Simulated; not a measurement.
# F6SnCu, r2SCAN +U: a self-consistent calculation at fixed positions

Program: an electronic-structure code (development build), plane waves with its own PAW datasets. The cell is strained, with displaced atoms. It was generated, and needn't be a real material.

## Input

Lengths are in Å, energies in eV and positions fractional. Keys for the starting density, mixing and convergence are left out.

```yaml
crystal:
  lattice:
    - [2.920329, 1.496586, 4.165733]
    - [-2.221497, 4.50384, 0.031024]
    - [-2.491037, 1.490489, 4.215481]
  atoms:
    - { symbol: F, position: [0.747723, 0.225205, 0.113035] }
    - { symbol: F, position: [0.265981, 0.773834, 0.862009] }
    - { symbol: F, position: [0.75567, 0.609081, 0.499019] }
    - { symbol: F, position: [0.277001, 0.406893, 0.44651] }
    - { symbol: Sn, position: [0.485357, 0.501796, 0.991715] }
    - { symbol: Cu, position: [0.011308, 0.001966, 0.003785] }
    - { symbol: F, position: [0.247547, 0.126509, 0.113391] }
    - { symbol: F, position: [0.740666, 0.823545, 0.916288] }
kpoints:
  mp_grid: { grid: [4, 4, 5], shift: [0.5, 0.5, 0.0] }
magnetization:
  spin_polarized: false
scf:
  occupations: { method: cold, width: 0.2124 }
  lower_state_search: "off"
hamiltonian:
  pseudopotentials: { kind: paw }
  xc: r2scan
  hubbard:
    projectors: all-electron-ortho-atomic
    sites: [{ species: Cu, l: d, u: 4.48, j: 0.94 }]
basis:
  ecutwfc: 500
```

## Result

- Free energy: -17527.5549 eV per cell, -2190.9444 eV per atom (its zero depends on the PAW datasets)
- Energy extrapolated to zero smearing: -17527.5509 eV per cell
- Valence electrons: 75
- k-points at the start of the run: 40
- Spin: not polarised

Electrons near each atom are the smooth valence density's integral over a sphere (radii in Å: F 0.96, Sn 1.40, Cu 1.40). The spheres may overlap, only waves up to 11 Å⁻¹ are summed, and the values aren't ionic charges.

| Atom | Electrons |
|---|---|
| F 1 | 6.78 |
| F 2 | 6.84 |
| F 3 | 6.76 |
| F 4 | 6.81 |
| Sn 5 | 13.28 |
| Cu 6 | 19.30 |
| F 7 | 6.82 |
| F 8 | 6.81 |

Eigenvalues of the Hubbard occupation matrices (for one spin):

- Cu 6 3d: 0.65 0.99 0.99 1.00 1.00

Long-wave Fourier components of the smooth valence density, as its integral over the cell times exp(-iG·r), in electrons:

| h k l | d, Å | Re | Im |
|---|---|---|---|
| 1 0 0 | 4.535 | 4.29 | -1.92 |
| 0 1 0 | 4.242 | 5.15 | 1.57 |
| 1 0 1 | 4.189 | 5.88 | -2.26 |
| 0 1 1 | 4.162 | 7.55 | -0.52 |
| 0 0 1 | 3.836 | 31.5 | -2.19 |
| 1 1 1 | 3.662 | 30.6 | -1.15 |
| 1 -1 0 | 3.617 | 29.8 | -0.96 |
| 1 1 0 | 2.752 | 17.4 | -1.78 |
| 1 -1 -1 | 2.690 | 15.7 | 2.38 |
| 2 0 1 | 2.642 | 14.7 | -0.69 |
| 1 -1 1 | 2.577 | 11.9 | -1.47 |
| 1 1 2 | 2.556 | 6.49 | -1.77 |
| 0 2 1 | 2.510 | 2.36 | -3.07 |
| 1 0 -1 | 2.382 | 6.63 | 0.05 |

This state isn't known to be the ground state.
